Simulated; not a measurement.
# F4Os2, r2SCAN: a self-consistent calculation at fixed positions

Program: an electronic-structure code (development build), plane waves with its own PAW datasets. The cell is a known structure type with other elements put in, at an estimated volume. It was generated, and needn't be a real material.

## Input

Lengths are in Å, energies in eV and positions fractional. Keys for the starting density, mixing and convergence are left out.

```yaml
crystal:
  lattice:
    - [4.82300031, 0.0, 0.0]
    - [0.0, 4.82300031, 0.0]
    - [0.0, 0.0, 3.41099993]
  atoms:
    - { symbol: F, position: [0.313, 0.313, 0.0] }
    - { symbol: F, position: [0.187, 0.813, 0.5] }
    - { symbol: F, position: [0.687, 0.687, 0.0] }
    - { symbol: F, position: [0.813, 0.187, 0.5] }
    - { symbol: Os, position: [0.0, 0.0, 0.0] }
    - { symbol: Os, position: [0.5, 0.5, 0.5] }
kpoints:
  mp_grid: { grid: [4, 4, 5], shift: [0.0, 0.0, 0.5] }
magnetization:
  spin_polarized: false
scf:
  occupations: { method: gaussian, width: 0.1075 }
  lower_state_search: "off"
hamiltonian:
  pseudopotentials: { kind: paw }
  xc: r2scan
basis:
  ecutwfc: 500
```

## Result

- Free energy: -26025.8303 eV per cell, -4337.6384 eV per atom (its zero depends on the PAW datasets)
- Energy extrapolated to zero smearing: -26025.8303 eV per cell
- Valence electrons: 60
- k-points at the start of the run: 18
- Spin: not polarised

Electrons near each atom are the smooth valence density's integral over a sphere (radii in Å: F 0.96, Os 1.40). The spheres may overlap, only waves up to 11 Å⁻¹ are summed, and the values aren't ionic charges.

| Atom | Electrons |
|---|---|
| F 1 | 6.76 |
| F 2 | 6.76 |
| F 3 | 6.76 |
| F 4 | 6.76 |
| Os 5 | 14.67 |
| Os 6 | 14.67 |

Long-wave Fourier components of the smooth valence density, as its integral over the cell times exp(-iG·r), in electrons:

| h k l | d, Å | Re | Im |
|---|---|---|---|
| 1 1 0 | 3.410 | 23.6 | 0.00 |
| 1 -1 0 | 3.410 | 23.6 | 0.00 |
| 0 1 1 | 2.785 | 8.96 | 0.00 |
| 0 1 -1 | 2.785 | 8.96 | 0.00 |
| 1 0 1 | 2.785 | 8.96 | 0.00 |
| 1 0 -1 | 2.785 | 8.96 | 0.00 |
| 1 1 1 | 2.412 | -15.9 | 0.00 |
| 1 1 -1 | 2.412 | -15.9 | 0.00 |
| 1 -1 1 | 2.412 | 15.9 | 0.00 |
| 1 -1 -1 | 2.412 | 15.9 | 0.00 |
| 0 2 0 | 2.412 | 0.90 | 0.00 |
| 2 0 0 | 2.412 | 0.90 | 0.00 |
| 1 2 0 | 2.157 | 11.3 | 0.00 |
| 1 -2 0 | 2.157 | -11.3 | 0.00 |

This state isn't known to be the ground state.
